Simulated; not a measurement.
# LiGa2PdSb2Be2Na2, a composed functional: a self-consistent calculation at fixed positions

Program: an electronic-structure code (development build), plane waves with its own PAW datasets. The cell is a stack of two films. It was generated, and needn't be a real material.

## Input

Lengths are in Å, energies in eV and positions fractional. Keys for the starting density, mixing and convergence are left out.

```yaml
crystal:
  lattice:
    - [4.224596, -0.000836, 0.00118]
    - [-2.113022, 3.618627, -0.012666]
    - [0.00373, -0.044066, 13.135889]
  atoms:
    - { symbol: Li, position: [0.460661, 0.938136, 0.110827] }
    - { symbol: Ga, position: [0.182486, 0.313802, 0.178854] }
    - { symbol: Ga, position: [0.832573, 0.640011, 0.034255] }
    - { symbol: Pd, position: [0.830095, 0.644055, 0.233169] }
    - { symbol: Sb, position: [0.27797, 0.753313, 0.553035] }
    - { symbol: Sb, position: [0.557492, 0.408307, 0.895799] }
    - { symbol: Be, position: [0.255866, 0.755417, 0.88575] }
    - { symbol: Be, position: [0.594456, 0.407585, 0.550372] }
    - { symbol: Na, position: [0.943186, 0.08371, 0.387251] }
    - { symbol: Na, position: [0.934628, 0.070004, 0.713546] }
kpoints:
  mp_grid: { grid: [5, 5, 2], shift: [0.0, 0.0, 0.0] }
magnetization:
  spin_polarized: false
scf:
  occupations: { method: fermi_dirac }
  lower_state_search: "off"
hamiltonian:
  pseudopotentials: { kind: paw }
  xc:
    exchange: { pbe: { weight: 1.0, kappa: 1.004, mu: 0.2248 } }
    correlation: pbesol
basis:
  ecutwfc: 420
```

## Result

- Free energy: -30952.0370 eV per cell, -3095.2037 eV per atom (its zero depends on the PAW datasets)
- Energy extrapolated to zero smearing: -30951.9846 eV per cell
- Valence electrons: 99
- k-points at the start of the run: 26
- Spin: not polarised

Electrons near each atom are the smooth valence density's integral over a sphere (radii in Å: Li 1.40, Ga 1.40, Pd 1.40, Sb 1.40, Be 1.31, Na 1.40). The spheres may overlap, only waves up to 11 Å⁻¹ are summed, and the values aren't ionic charges.

| Atom | Electrons |
|---|---|
| Li 1 | 3.02 |
| Ga 2 | 12.13 |
| Ga 3 | 12.52 |
| Pd 4 | 17.41 |
| Sb 5 | 13.32 |
| Sb 6 | 13.61 |
| Be 7 | 1.88 |
| Be 8 | 1.81 |
| Na 9 | 8.33 |
| Na 10 | 8.25 |

Long-wave Fourier components of the smooth valence density, as its integral over the cell times exp(-iG·r), in electrons:

| h k l | d, Å | Re | Im |
|---|---|---|---|
| 0 0 1 | 13.136 | 10.7 | -15.3 |
| 0 0 2 | 6.568 | -3.07 | -10.5 |
| 0 0 3 | 4.379 | -10.6 | 17.7 |
| 1 -1 0 | 3.649 | 18.0 | -10.6 |
| 1 0 0 | 3.648 | 14.5 | 9.07 |
| 0 1 0 | 3.618 | -12.9 | 8.31 |
| 1 -1 1 | 3.519 | 9.95 | -28.5 |
| 1 0 -1 | 3.517 | -11.1 | 28.1 |
| 1 -1 -1 | 3.512 | 18.2 | -10.5 |
| 1 0 1 | 3.512 | -0.88 | -0.24 |
| 0 1 -1 | 3.494 | -23.9 | -12.8 |
| 0 1 1 | 3.482 | -15.0 | 4.23 |
| 0 0 4 | 3.284 | 4.82 | 8.96 |
| 1 -1 2 | 3.195 | -10.6 | 0.78 |

This state isn't known to be the ground state.
